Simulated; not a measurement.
# MnO6MoBa2, PBE: a self-consistent calculation at fixed positions

Program: an electronic-structure code (development build), plane waves with its own PAW datasets. The cell is a slab in vacuum. It was generated, and needn't be a real material.

## Input

Lengths are in Å, energies in eV and positions fractional. Keys for the starting density, mixing and convergence are left out.

```yaml
crystal:
  lattice:
    - [5.92695, 0.0, 0.0]
    - [-2.965239, 5.135486, 0.0]
    - [0.0, 0.0, 20.55593176]
  atoms:
    - { symbol: Mn, position: [0.31614, 0.704829, 0.58649406] }
    - { symbol: O, position: [0.323388, 0.190166, 0.41578116] }
    - { symbol: O, position: [0.437753, 0.029298, 0.51843642] }
    - { symbol: O, position: [0.958933, 0.564617, 0.52535643] }
    - { symbol: O, position: [0.777113, 0.696131, 0.41350595] }
    - { symbol: O, position: [0.770686, 0.21618, 0.41551604] }
    - { symbol: O, position: [0.475245, 0.543882, 0.52864531] }
    - { symbol: Mo, position: [0.624598, 0.398656, 0.4648623] }
    - { symbol: Ba, position: [0.26947, 0.703069, 0.41882133] }
    - { symbol: Ba, position: [0.910189, 0.036395, 0.53429147] }
kpoints:
  mp_grid: { grid: [4, 4, 1], shift: [0.0, 0.0, 0.0] }
magnetization:
  spin_polarized: false
scf:
  occupations: { method: fermi_dirac, width: 0.0106 }
  lower_state_search: "off"
hamiltonian:
  pseudopotentials: { kind: paw }
  xc: pbe
efield:
  axis: 3
  dipole_correction: true
basis:
  ecutwfc: 420
```

## Result

- Free energy: -24158.7479 eV per cell, -2415.8748 eV per atom (its zero depends on the PAW datasets)
- Energy extrapolated to zero smearing: -24158.7429 eV per cell
- Valence electrons: 85
- k-points at the start of the run: 10
- Spin: not polarised

Electrons near each atom are the smooth valence density's integral over a sphere (radii in Å: Mn 1.40, O 0.95, Mo 1.40, Ba 1.40). The spheres may overlap, only waves up to 11 Å⁻¹ are summed, and the values aren't ionic charges.

| Atom | Electrons |
|---|---|
| Mn 1 | 14.09 |
| O 2 | 5.60 |
| O 3 | 5.55 |
| O 4 | 5.56 |
| O 5 | 5.61 |
| O 6 | 5.56 |
| O 7 | 5.63 |
| Mo 8 | 13.31 |
| Ba 9 | 7.35 |
| Ba 10 | 7.33 |

Long-wave Fourier components of the smooth valence density, as its integral over the cell times exp(-iG·r), in electrons:

| h k l | d, Å | Re | Im |
|---|---|---|---|
| 0 0 1 | 20.556 | -77.3 | -4.52 |
| 0 0 2 | 10.278 | 56.8 | 7.12 |
| 0 0 3 | 6.852 | -30.3 | -6.64 |
| 0 0 4 | 5.139 | 5.65 | 3.14 |
| 0 1 0 | 5.136 | -11.5 | 7.89 |
| 1 -1 0 | 5.134 | -10.4 | -4.34 |
| 1 0 0 | 5.133 | -14.3 | -2.54 |
| 0 1 1 | 4.982 | 2.95 | -5.79 |
| 0 1 -1 | 4.982 | 18.3 | -6.51 |
| 1 -1 1 | 4.981 | 0.53 | 1.13 |
| 1 -1 -1 | 4.981 | 17.0 | 8.79 |
| 1 0 1 | 4.980 | 20.3 | 1.28 |
| 1 0 -1 | 4.980 | 5.88 | 1.13 |
| 0 1 2 | 4.594 | 4.90 | 0.76 |

This state isn't known to be the ground state.
